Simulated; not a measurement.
# Ti2Mn2Se4, PBE +U: a self-consistent calculation at fixed positions

Program: an electronic-structure code (development build), plane waves with its own PAW datasets. The cell is a known structure type with other elements put in, at an estimated volume. It was generated, and needn't be a real material.

## Input

Lengths are in Å, energies in eV and positions fractional. Keys for the starting density, mixing and convergence are left out.

```yaml
crystal:
  lattice:
    - [0.0, 5.5628114, 0.0]
    - [5.5628114, 0.0, 0.0]
    - [2.7814052, 2.7814052, -5.45777362]
  atoms:
    - { symbol: Ti, position: [0.0, 0.0, 0.0], spin: 1.0 }
    - { symbol: Ti, position: [0.75, 0.25, 0.5], spin: 1.0 }
    - { symbol: Mn, position: [0.5, 0.5, 0.0], spin: 4.5 }
    - { symbol: Mn, position: [0.25, 0.75, 0.5], spin: -4.5 }
    - { symbol: Se, position: [0.375, 0.37562, 0.75], spin: 0.0 }
    - { symbol: Se, position: [0.62438, 0.125, 0.25], spin: 0.0 }
    - { symbol: Se, position: [0.875, 0.87438, 0.75], spin: 0.0 }
    - { symbol: Se, position: [0.12562, 0.625, 0.25], spin: 0.0 }
kpoints:
  mp_grid: { grid: [4, 4, 4], shift: [0.0, 0.0, 0.0] }
magnetization:
  spin_polarized: true
scf:
  occupations: { method: cold, width: 0.0265 }
hamiltonian:
  pseudopotentials: { kind: paw }
  xc: pbe
  hubbard:
    projectors: all-electron-atomic
    sites:
      - { species: Mn, l: d, u_eff: 1.82 }
      - { species: Ti, l: d, u_eff: 4.75 }
basis:
  ecutwfc: 420
```

## Result

- Free energy: -34666.7110 eV per cell, -4333.3389 eV per atom (its zero depends on the PAW datasets)
- Energy extrapolated to zero smearing: -34666.7110 eV per cell
- Valence electrons: 118
- k-points at the start of the run: 14
- Spin: collinear
- Total spin moment of the cell: about 4.0 μB

Electrons near each atom are the smooth valence density's integral over a sphere (radii in Å: Ti 1.40, Mn 1.40, Se 1.40). The spheres may overlap, only waves up to 11 Å⁻¹ are summed, and the values aren't ionic charges. The spin moments are the program's own, from other spheres that don't overlap.

| Atom | Electrons | Spin moment, μB |
|---|---|---|
| Ti 1 | 11.19 | 1.45 |
| Ti 2 | 11.18 | 1.44 |
| Mn 3 | 14.37 | 3.94 |
| Mn 4 | 14.40 | -3.84 |
| Se 5 | 15.48 | -0.02 |
| Se 6 | 15.48 | -0.02 |
| Se 7 | 15.48 | -0.02 |
| Se 8 | 15.48 | -0.02 |

Long-wave Fourier components of the smooth valence density, as its integral over the cell times exp(-iG·r), in electrons:

| h k l | d, Å | Re | Im |
|---|---|---|---|
| 1 0 1 | 4.956 | -3.17 | 3.19 |
| 0 1 0 | 4.956 | -3.17 | 3.19 |
| 0 1 1 | 4.956 | -3.17 | -3.19 |
| 1 0 0 | 4.956 | -3.17 | -3.19 |
| 1 1 1 | 3.933 | -0.02 | 0.00 |
| 1 -1 0 | 3.933 | -0.02 | 0.00 |
| 1 1 2 | 3.191 | 36.8 | -45.7 |
| 1 -1 1 | 3.191 | 36.8 | 45.7 |
| 1 -1 -1 | 3.191 | 36.8 | -45.7 |
| 1 1 0 | 3.191 | 36.8 | 45.7 |
| 0 1 2 | 3.045 | -2.89 | 2.92 |
| 0 1 -1 | 3.045 | -2.89 | -2.92 |
| 1 0 2 | 3.045 | -2.89 | -2.92 |
| 1 0 -1 | 3.045 | -2.89 | 2.92 |

This state isn't known to be the ground state.
